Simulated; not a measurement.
# Ru4Pu2, HSE06: a self-consistent calculation at fixed positions

Program: an electronic-structure code (development build), plane waves with its own PAW datasets. The cell matches entry 1522327 of the Crystallography Open Database, at 1.044 times its volume per atom.

## Input

Lengths are in Å, energies in eV and positions fractional. Keys for the starting density, mixing and convergence are left out.

```yaml
crystal:
  lattice:
    - [0.0, 3.789554, 3.789554]
    - [3.789554, 0.0, 3.789554]
    - [3.789554, 3.789554, 0.0]
  atoms:
    - { symbol: Ru, position: [0.625, 0.625, 0.625] }
    - { symbol: Ru, position: [0.125, 0.625, 0.625] }
    - { symbol: Ru, position: [0.625, 0.625, 0.125] }
    - { symbol: Ru, position: [0.625, 0.125, 0.625] }
    - { symbol: Pu, position: [0.0, 0.0, 0.0] }
    - { symbol: Pu, position: [0.25, 0.25, 0.25] }
kpoints:
  mp_grid: { grid: [3, 3, 3], shift: [0, 0, 0] }
magnetization:
  spin_polarized: false
scf:
  occupations: { method: fermi_dirac, width: 0.0515 }
hamiltonian:
  pseudopotentials: { kind: paw }
  xc: hse06
basis:
  ecutwfc: 420
```

## Result

The hybrid ran on the mesh above. Its free energy and density were then corrected to a 4×4×4 mesh, by adding the change that a PBE run showed between the two meshes.

- Free energy: -53654.8806 eV per cell, -8942.4801 eV per atom (its zero depends on the PAW datasets)
- Valence electrons: 96
- Spin: not polarised

Electrons near each atom are the smooth valence density's integral over a sphere (radii in Å: Ru 1.40, Pu 1.40). The spheres may overlap, only waves up to 11 Å⁻¹ are summed, and the values aren't ionic charges.

| Atom | Electrons |
|---|---|
| Ru 1 | 15.26 |
| Ru 2 | 15.26 |
| Ru 3 | 15.27 |
| Ru 4 | 15.26 |
| Pu 5 | 13.20 |
| Pu 6 | 13.20 |

Long-wave Fourier components of the smooth valence density, as the integral over the cell of the density times exp(-iG·r), in electrons:

| h k l | d, Å | Re | Im |
|---|---|---|---|
| 0 1 0 | 4.376 | -6.90 | 6.92 |
| 1 0 0 | 4.376 | -6.92 | 6.90 |
| 0 0 1 | 4.376 | -6.90 | 6.90 |
| 1 1 1 | 4.376 | -6.91 | -6.91 |
| 1 -1 0 | 2.680 | 12.3 | -0.03 |
| 1 2 1 | 2.680 | 12.3 | 0.01 |
| 2 1 1 | 2.680 | 12.3 | -0.01 |
| 0 1 -1 | 2.680 | 12.2 | 0.01 |
| 1 0 -1 | 2.680 | 12.2 | -0.01 |
| 1 1 2 | 2.680 | 12.2 | 0.00 |
| 0 2 1 | 2.285 | 14.6 | 14.6 |
| 2 0 1 | 2.285 | 14.6 | 14.6 |
| 1 1 -1 | 2.285 | 14.6 | -14.6 |
| 1 2 0 | 2.285 | 14.6 | 14.6 |

This state isn't known to be the ground state.
